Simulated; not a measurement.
# Si2Mo2PrC, r2SCAN0: a self-consistent calculation at fixed positions

Program: an electronic-structure code (development build), plane waves with its own PAW datasets. The cell matches entry 8102954 of the Crystallography Open Database, at 1.044 times its volume per atom.

## Input

Lengths are in Å, energies in eV and positions fractional. Keys for the starting density, mixing and convergence are left out.

```yaml
crystal:
  lattice:
    - [4.274303, 0.0, 0.0]
    - [0.0, 4.274303, 0.0]
    - [0.0, 0.0, 5.486839]
  atoms:
    - { symbol: Si, position: [0.5, 0.5, 0.2788] }
    - { symbol: Si, position: [0.5, 0.5, 0.7212] }
    - { symbol: Mo, position: [0.0, 0.5, 0.0], spin: 2.0 }
    - { symbol: Mo, position: [0.5, 0.0, 0.0], spin: -2.0 }
    - { symbol: Pr, position: [0.0, 0.0, 0.5], spin: 2.0 }
    - { symbol: C, position: [0.0, 0.0, 0.0] }
kpoints:
  mp_grid: { grid: [4, 4, 4], shift: [0, 0, 0] }
magnetization:
  spin_polarized: true
scf:
  occupations: { method: fermi_dirac }
hamiltonian:
  pseudopotentials: { kind: paw }
  xc: r2scan0
basis:
  ecutwfc: 500
```

## Result

- Free energy: -18412.6217 eV per cell, -3068.7703 eV per atom (its zero depends on the PAW datasets)
- Energy extrapolated to zero smearing: -18412.6148 eV per cell
- Valence electrons: 53
- k-points at the start of the run: 27
- Spin: collinear
- Total spin moment of the cell: about 2.0 μB

Electrons near each atom are the smooth valence density's integral over a sphere (radii in Å: Si 1.40, Mo 1.40, Pr 1.40, C 1.06). The spheres may overlap, only waves up to 11 Å⁻¹ are summed, and the values aren't ionic charges. The spin moments are the program's own, from other spheres that don't overlap.

| Atom | Electrons | Spin moment, μB |
|---|---|---|
| Si 1 | 3.57 | -0.01 |
| Si 2 | 3.57 | -0.01 |
| Mo 3 | 12.84 | -0.03 |
| Mo 4 | 12.84 | 0.01 |
| Pr 5 | 10.33 | 1.99 |
| C 6 | 3.92 | -0.02 |

Long-wave Fourier components of the smooth valence density, as its integral over the cell times exp(-iG·r), in electrons:

| h k l | d, Å | Re | Im |
|---|---|---|---|
| 0 0 1 | 5.487 | 15.8 | 0.00 |
| 0 1 0 | 4.274 | 6.93 | 0.00 |
| 1 0 0 | 4.274 | 6.92 | 0.00 |
| 0 1 1 | 3.372 | -3.35 | 0.00 |
| 0 1 -1 | 3.372 | -3.35 | 0.00 |
| 1 0 1 | 3.372 | -3.35 | 0.00 |
| 1 0 -1 | 3.372 | -3.35 | 0.00 |
| 1 1 0 | 3.022 | -5.34 | 0.00 |
| 1 -1 0 | 3.022 | -5.34 | 0.00 |
| 0 0 2 | 2.743 | 19.2 | 0.00 |
| 1 1 1 | 2.647 | -16.0 | 0.00 |
| 1 1 -1 | 2.647 | -16.0 | 0.00 |
| 1 -1 1 | 2.647 | -16.0 | 0.00 |
| 1 -1 -1 | 2.647 | -16.0 | 0.00 |

This state isn't known to be the ground state. A hybrid can settle in a wrong state on a partly filled d or f shell, so these values are doubtful.
